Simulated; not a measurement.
# CrSe, PBE: a self-consistent calculation at fixed positions

Program: an electronic-structure code (development build), plane waves with its own PAW datasets. The cell is a known structure type with other elements put in, at an estimated volume. It was generated, and needn't be a real material.

## Input

Lengths are in Å, energies in eV and positions fractional. Keys for the starting density, mixing and convergence are left out.

```yaml
crystal:
  lattice:
    - [0.0, 2.77429713, 2.77429713]
    - [2.77429713, 0.0, 2.77429713]
    - [2.77429713, 2.77429713, 0.0]
  atoms:
    - { symbol: Cr, position: [0.0, 0.0, 0.0], spin: 4.0 }
    - { symbol: Se, position: [0.5, 0.5, 0.5] }
kpoints:
  mp_grid: { grid: [6, 6, 6], shift: [0.0, 0.0, 0.0] }
magnetization:
  spin_polarized: true
scf:
  occupations: { method: fermi_dirac, width: 0.05 }
hamiltonian:
  pseudopotentials: { kind: paw }
  xc: pbe
basis:
  ecutwfc: 420
```

## Result

- Free energy: -8847.2435 eV per cell, -4423.6218 eV per atom (its zero depends on the PAW datasets)
- Energy extrapolated to zero smearing: -8847.2377 eV per cell
- Valence electrons: 30
- k-points at the start of the run: 16
- Spin: collinear
- Total spin moment of the cell: about 4.0 μB

Electrons near each atom are the smooth valence density's integral over a sphere (radii in Å: Cr 1.40, Se 1.40). The spheres may overlap, only waves up to 11 Å⁻¹ are summed, and the values aren't ionic charges. The spin moments are the program's own, from other spheres that don't overlap.

| Atom | Electrons | Spin moment, μB |
|---|---|---|
| Cr 1 | 12.82 | 3.73 |
| Se 2 | 15.02 | -0.11 |

Long-wave Fourier components of the smooth valence density, as the integral over the cell of the density times exp(-iG·r), in electrons:

| h k l | d, Å | Re | Im |
|---|---|---|---|
| 0 0 1 | 3.204 | -1.60 | 0.00 |
| 0 1 0 | 3.204 | -1.60 | 0.00 |
| 1 0 0 | 3.204 | -1.60 | 0.00 |
| 1 1 1 | 3.204 | -1.60 | 0.00 |
| 0 1 1 | 2.774 | 19.2 | 0.00 |
| 1 0 1 | 2.774 | 19.2 | 0.00 |
| 1 1 0 | 2.774 | 19.2 | 0.00 |
| 0 1 -1 | 1.962 | 14.2 | 0.00 |
| 1 0 -1 | 1.962 | 14.2 | 0.00 |
| 1 1 2 | 1.962 | 14.2 | 0.00 |
| 1 -1 0 | 1.962 | 14.2 | 0.00 |
| 1 2 1 | 1.962 | 14.2 | 0.00 |
| 2 1 1 | 1.962 | 14.2 | 0.00 |
| 0 1 2 | 1.673 | -0.97 | 0.00 |

This state isn't known to be the ground state.
